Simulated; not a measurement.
# Mg15O16, PBEsol +U: a self-consistent calculation at fixed positions

Program: an electronic-structure code (development build), plane waves with its own PAW datasets. The cell is a crystal's, with a point defect. It was generated, and needn't be a real material. It carries a charge of -1 e.

## Input

Lengths are in Å, energies in eV and positions fractional. Keys for the starting density, mixing and convergence are left out.

```yaml
crystal:
  lattice:
    - [-4.16865193, 4.16865193, 4.16865193]
    - [4.16865193, -4.16865193, 4.16865193]
    - [4.16865193, 4.16865193, -4.16865193]
  atoms:
    - { symbol: Mg, position: [0.0, 0.25, 0.75] }
    - { symbol: Mg, position: [0.0, 0.510300341, 0.510300341] }
    - { symbol: Mg, position: [0.0, 0.75, 0.25] }
    - { symbol: Mg, position: [0.25, 0.0, 0.75] }
    - { symbol: Mg, position: [0.260289042, 0.249517685, 0.509806727] }
    - { symbol: Mg, position: [0.260289042, 0.509806727, 0.249517685] }
    - { symbol: Mg, position: [0.25, 0.75, 0.0] }
    - { symbol: Mg, position: [0.5, 0.0, 0.5] }
    - { symbol: Mg, position: [0.5, 0.25, 0.25] }
    - { symbol: Mg, position: [0.5, 0.5, 0.0] }
    - { symbol: Mg, position: [0.5, 0.75, 0.75] }
    - { symbol: Mg, position: [0.739710958, 0.989228642, 0.249517685] }
    - { symbol: Mg, position: [0.739710958, 0.249517685, 0.989228642] }
    - { symbol: Mg, position: [0.75, 0.5, 0.75] }
    - { symbol: Mg, position: [0.75, 0.75, 0.5] }
    - { symbol: O, position: [0.5, 0.5, 0.5] }
    - { symbol: O, position: [0.5, 0.75, 0.25] }
    - { symbol: O, position: [0.5, 0.0, 0.0] }
    - { symbol: O, position: [0.5, 0.25, 0.75] }
    - { symbol: O, position: [0.75, 0.5, 0.25] }
    - { symbol: O, position: [0.738280848, 0.738280848, 0.0] }
    - { symbol: O, position: [0.738280848, 0.0, 0.738280848] }
    - { symbol: O, position: [0.75, 0.25, 0.5] }
    - { symbol: O, position: [0.0, 0.5, 0.0] }
    - { symbol: O, position: [0.0, 0.738280848, 0.738280848] }
    - { symbol: O, position: [0.0, 0.0, 0.5] }
    - { symbol: O, position: [0.0, 0.261719152, 0.261719152], spin: 1.0 }
    - { symbol: O, position: [0.25, 0.5, 0.75] }
    - { symbol: O, position: [0.25, 0.75, 0.5] }
    - { symbol: O, position: [0.261719152, 0.0, 0.261719152] }
    - { symbol: O, position: [0.261719152, 0.261719152, 0.0] }
kpoints:
  mp_grid: { grid: [3, 3, 3], shift: [0.5, 0.5, 0.5] }
magnetization:
  spin_polarized: true
scf:
  occupations: { method: fermi_dirac, width: 0.0265 }
hamiltonian:
  pseudopotentials: { kind: paw }
  xc: pbesol
  hubbard:
    projectors: all-electron-ortho-atomic
    sites: [{ species: O, l: p, u_eff: 7.56 }]
basis:
  ecutwfc: 420
total_charge: -1
```

## Result

- Free energy: -37660.5171 eV per cell, -1214.8554 eV per atom (its zero depends on the PAW datasets)
- Energy extrapolated to zero smearing: -37660.5171 eV per cell
- Valence electrons: 247
- k-points at the start of the run: 6
- Spin: collinear

Electrons near each atom are the smooth valence density's integral over a sphere (radii in Å: Mg 1.40, O 0.95). The spheres may overlap, only waves up to 11 Å⁻¹ are summed, and the values aren't ionic charges. The spin moments are the program's own, from other spheres that don't overlap.

| Atom | Electrons | Spin moment, μB |
|---|---|---|
| Mg 1 | 9.83 | 0.00 |
| Mg 2 | 10.07 | 0.01 |
| Mg 3 | 9.83 | 0.00 |
| Mg 4 | 9.82 | 0.00 |
| Mg 5 | 9.85 | 0.00 |
| Mg 6 | 9.85 | 0.00 |
| Mg 7 | 9.82 | 0.00 |
| Mg 8 | 10.10 | 0.00 |
| Mg 9 | 9.83 | 0.00 |
| Mg 10 | 10.10 | 0.00 |
| Mg 11 | 9.83 | 0.00 |
| Mg 12 | 9.85 | 0.00 |
| Mg 13 | 9.85 | 0.00 |
| Mg 14 | 9.82 | 0.00 |
| Mg 15 | 9.82 | 0.00 |
| O 16 | 5.89 | 0.00 |
| O 17 | 5.91 | 0.00 |
| O 18 | 5.89 | 0.00 |
| O 19 | 5.91 | 0.00 |
| O 20 | 5.89 | 0.01 |
| O 21 | 5.86 | 0.01 |
| O 22 | 5.86 | 0.01 |
| O 23 | 5.89 | 0.01 |
| O 24 | 5.89 | 0.00 |
| O 25 | 5.87 | 0.00 |
| O 26 | 5.89 | 0.00 |
| O 27 | 5.52 | 0.81 |
| O 28 | 5.89 | 0.01 |
| O 29 | 5.89 | 0.01 |
| O 30 | 5.86 | 0.01 |
| O 31 | 5.86 | 0.01 |

Long-wave Fourier components of the smooth valence density, as the integral over the cell of the density times exp(-iG·r), in electrons:

| h k l | d, Å | Re | Im |
|---|---|---|---|
| 0 0 1 | 5.895 | -10.2 | 2.05 |
| 0 1 0 | 5.895 | -10.2 | 2.05 |
| 0 1 -1 | 5.895 | -12.9 | 0.00 |
| 1 0 0 | 5.895 | -12.9 | 0.00 |
| 1 0 -1 | 5.895 | -10.2 | -2.05 |
| 1 -1 0 | 5.895 | -10.2 | -2.05 |
| 1 1 -1 | 4.169 | -7.93 | 0.00 |
| 1 -1 1 | 4.169 | -7.93 | 0.00 |
| 1 -1 -1 | 4.169 | -7.37 | 1.27 |
| 2 -1 -1 | 3.404 | -6.72 | 0.99 |
| 0 1 1 | 3.404 | -6.72 | -0.99 |
| 0 1 -2 | 3.404 | -8.90 | -1.73 |
| 0 2 -1 | 3.404 | -8.90 | 1.73 |
| 1 0 1 | 3.404 | -8.90 | 1.73 |

This state isn't known to be the ground state.
